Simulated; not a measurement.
# PbVO3, HSE06: a self-consistent calculation at fixed positions

Program: an electronic-structure code (development build), plane waves with its own PAW datasets. The cell is strained, with displaced atoms. It was generated, and needn't be a real material.

## Input

Lengths are in Å, energies in eV and positions fractional. Keys for the starting density, mixing and convergence are left out.

```yaml
crystal:
  lattice:
    - [3.72731, -0.006582, -0.004563]
    - [-0.006582, 3.733016, 0.002615]
    - [-0.00563, 0.003227, 4.580526]
  atoms:
    - { symbol: Pb, position: [0.000102, 0.984273, 0.98539] }
    - { symbol: V, position: [0.481769, 0.503694, 0.563272], spin: 2.0 }
    - { symbol: O, position: [0.527678, 0.444815, 0.198724] }
    - { symbol: O, position: [0.487151, 0.005007, 0.663628] }
    - { symbol: O, position: [0.971191, 0.543309, 0.701361] }
kpoints:
  mp_grid: { grid: [3, 3, 2], shift: [0, 0, 0] }
magnetization:
  spin_polarized: true
scf:
  occupations: { method: cold, width: 0.0162 }
hamiltonian:
  pseudopotentials: { kind: paw }
  xc: hse06
basis:
  ecutwfc: 420
```

## Result

The hybrid ran on the mesh above. Its free energy and density were then corrected to a 5×5×4 mesh, by adding the change that a PBE run showed between the two meshes.

- Free energy: -16524.4755 eV per cell, -3304.8951 eV per atom (its zero depends on the PAW datasets)
- Valence electrons: 45
- k-points at the start of the run: 10
- Spin: collinear
- Total spin moment of the cell: about 1.0 μB

Electrons near each atom are the smooth valence density's integral over a sphere (radii in Å: Pb 1.40, V 1.40, O 0.95). The spheres may overlap, only waves up to 11 Å⁻¹ are summed, and the values aren't ionic charges. The spin moments are the program's own, from other spheres that don't overlap.

| Atom | Electrons | Spin moment, μB |
|---|---|---|
| Pb 1 | 12.06 | 0.00 |
| V 2 | 13.49 | 0.74 |
| O 3 | 5.72 | -0.09 |
| O 4 | 5.80 | 0.02 |
| O 5 | 5.82 | 0.00 |

Long-wave Fourier components of the smooth valence density, as its integral over the cell times exp(-iG·r), in electrons:

| h k l | d, Å | Re | Im |
|---|---|---|---|
| 0 0 1 | 4.580 | -1.97 | 9.45 |
| 0 1 0 | 3.733 | -4.78 | 0.56 |
| 1 0 0 | 3.727 | -5.16 | 0.32 |
| 0 1 1 | 2.896 | 9.65 | 0.94 |
| 1 0 -1 | 2.894 | 13.5 | -1.04 |
| 0 1 -1 | 2.892 | 14.8 | -1.42 |
| 1 0 1 | 2.888 | 14.7 | 3.04 |
| 1 -1 0 | 2.642 | 9.53 | -3.96 |
| 1 1 0 | 2.633 | 9.59 | 2.15 |
| 1 -1 -1 | 2.292 | 3.27 | 5.03 |
| 0 0 2 | 2.290 | 2.36 | -11.3 |
| 1 -1 1 | 2.286 | 3.06 | -7.43 |
| 1 1 -1 | 2.283 | 3.22 | 7.08 |
| 1 1 1 | 2.282 | 3.48 | -6.80 |

This state isn't known to be the ground state. A hybrid can settle in a wrong state on a partly filled d or f shell, so these values are doubtful.
